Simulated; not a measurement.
# Sr2Cl4, PBE: a self-consistent calculation at fixed positions

Program: an electronic-structure code (development build), plane waves with its own PAW datasets. The cell is disordered. It was generated, and needn't be a real material.

## Input

Lengths are in Å, energies in eV and positions fractional. Keys for the starting density, mixing and convergence are left out.

```yaml
crystal:
  lattice:
    - [5.633038, -0.224441, -0.744029]
    - [1.426579, 6.82871, 0.342078]
    - [-0.299526, -0.105605, 4.632221]
  atoms:
    - { symbol: Sr, position: [0.514944, 0.937354, 0.554126] }
    - { symbol: Sr, position: [0.021138, 0.194629, 0.940924] }
    - { symbol: Cl, position: [0.219921, 0.73314, 0.009199] }
    - { symbol: Cl, position: [0.539569, 0.50719, 0.78743] }
    - { symbol: Cl, position: [0.12365, 0.489167, 0.457952] }
    - { symbol: Cl, position: [0.595388, 0.347841, 0.301339] }
kpoints:
  mp_grid: { grid: [3, 3, 4], shift: [0.5, 0.0, 0.5] }
magnetization:
  spin_polarized: false
scf:
  occupations: { method: fermi_dirac }
  lower_state_search: "off"
hamiltonian:
  pseudopotentials: { kind: paw }
  xc: pbe
basis:
  ecutwfc: 420
```

## Result

- Free energy: -11411.6503 eV per cell, -1901.9417 eV per atom (its zero depends on the PAW datasets)
- Energy extrapolated to zero smearing: -11411.6157 eV per cell
- Valence electrons: 48
- k-points at the start of the run: 18
- Spin: not polarised

Electrons near each atom are the smooth valence density's integral over a sphere (radii in Å: Sr 1.40, Cl 1.28). The spheres may overlap, only waves up to 11 Å⁻¹ are summed, and the values aren't ionic charges.

| Atom | Electrons |
|---|---|
| Sr 1 | 7.91 |
| Sr 2 | 7.93 |
| Cl 3 | 6.14 |
| Cl 4 | 6.25 |
| Cl 5 | 6.20 |
| Cl 6 | 6.16 |

Long-wave Fourier components of the smooth valence density, as its integral over the cell times exp(-iG·r), in electrons:

| h k l | d, Å | Re | Im |
|---|---|---|---|
| 0 1 0 | 6.890 | -6.63 | -3.58 |
| 1 0 0 | 5.504 | -5.05 | -5.30 |
| 1 1 0 | 4.689 | 6.17 | -3.30 |
| 0 0 1 | 4.551 | -0.32 | 3.00 |
| 1 -1 0 | 3.995 | -5.98 | 5.40 |
| 1 0 -1 | 3.908 | 8.49 | -1.66 |
| 0 1 1 | 3.879 | -1.78 | 0.75 |
| 0 1 -1 | 3.720 | 3.05 | -2.58 |
| 1 1 -1 | 3.517 | 6.96 | -5.28 |
| 0 2 0 | 3.445 | 2.25 | 3.72 |
| 1 -1 -1 | 3.292 | 10.7 | -4.46 |
| 1 0 1 | 3.209 | 7.72 | -3.94 |
| 1 2 0 | 3.161 | -10.3 | -6.71 |
| 1 1 1 | 3.062 | 16.3 | -5.39 |

This state isn't known to be the ground state.
